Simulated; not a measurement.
# Sr4Fe2Be6, PBE: a self-consistent calculation at fixed positions

Program: an electronic-structure code (development build), plane waves with its own PAW datasets. The cell is disordered. It was generated, and needn't be a real material.

## Input

Lengths are in Å, energies in eV and positions fractional. Keys for the starting density, mixing and convergence are left out.

```yaml
crystal:
  lattice:
    - [7.115042, -0.054193, 1.055915]
    - [-0.043102, 5.829009, -0.255387]
    - [1.292286, -1.264038, 7.462098]
  atoms:
    - { symbol: Sr, position: [0.02989, 0.798712, 0.574997] }
    - { symbol: Sr, position: [0.127796, 0.038486, 0.00641] }
    - { symbol: Sr, position: [0.861183, 0.509906, 0.949251] }
    - { symbol: Sr, position: [0.539441, 0.635265, 0.417661] }
    - { symbol: Fe, position: [0.203103, 0.29819, 0.566478] }
    - { symbol: Fe, position: [0.551764, 0.237915, 0.64774] }
    - { symbol: Be, position: [0.685008, 0.050717, 0.869479] }
    - { symbol: Be, position: [0.912524, 0.37735, 0.359915] }
    - { symbol: Be, position: [0.44527, 0.650477, 0.01716] }
    - { symbol: Be, position: [0.65554, 0.99601, 0.165557] }
    - { symbol: Be, position: [0.3234, 0.965949, 0.273433] }
    - { symbol: Be, position: [0.827704, 0.000537, 0.36893] }
kpoints:
  mp_grid: { grid: [3, 3, 3], shift: [0.0, 0.0, 0.0] }
magnetization:
  spin_polarized: false
scf:
  occupations: { method: fermi_dirac }
  lower_state_search: "off"
hamiltonian:
  pseudopotentials: { kind: paw }
  xc: pbe
basis:
  ecutwfc: 420
```

## Result

- Free energy: -23681.2352 eV per cell, -1973.4363 eV per atom (its zero depends on the PAW datasets)
- Energy extrapolated to zero smearing: -23680.9602 eV per cell
- Valence electrons: 84
- k-points at the start of the run: 14
- Spin: not polarised

Electrons near each atom are the smooth valence density's integral over a sphere (radii in Å: Sr 1.40, Fe 1.40, Be 1.31). The spheres may overlap, only waves up to 11 Å⁻¹ are summed, and the values aren't ionic charges.

| Atom | Electrons |
|---|---|
| Sr 1 | 8.13 |
| Sr 2 | 8.05 |
| Sr 3 | 8.07 |
| Sr 4 | 8.07 |
| Fe 5 | 15.15 |
| Fe 6 | 15.04 |
| Be 7 | 1.42 |
| Be 8 | 1.43 |
| Be 9 | 1.29 |
| Be 10 | 1.58 |
| Be 11 | 1.56 |
| Be 12 | 1.60 |

Long-wave Fourier components of the smooth valence density, as its integral over the cell times exp(-iG·r), in electrons:

| h k l | d, Å | Re | Im |
|---|---|---|---|
| 0 0 1 | 7.133 | -20.1 | 15.5 |
| 1 0 0 | 6.830 | -0.28 | -5.52 |
| 1 0 1 | 5.950 | 12.6 | 8.36 |
| 0 1 0 | 5.701 | -2.35 | -16.5 |
| 0 1 -1 | 5.000 | -10.3 | 11.7 |
| 1 1 0 | 4.481 | -5.21 | 3.01 |
| 1 -1 1 | 4.429 | 2.84 | -6.35 |
| 1 0 -1 | 4.306 | 8.15 | 10.8 |
| 1 -1 0 | 4.279 | 11.3 | -12.9 |
| 0 1 1 | 4.053 | 20.4 | 8.49 |
| 1 1 1 | 3.862 | -10.4 | -19.8 |
| 1 1 -1 | 3.730 | 19.1 | -12.2 |
| 1 0 2 | 3.667 | 1.54 | -7.18 |
| 0 0 2 | 3.566 | 20.0 | -16.4 |

This state isn't known to be the ground state.
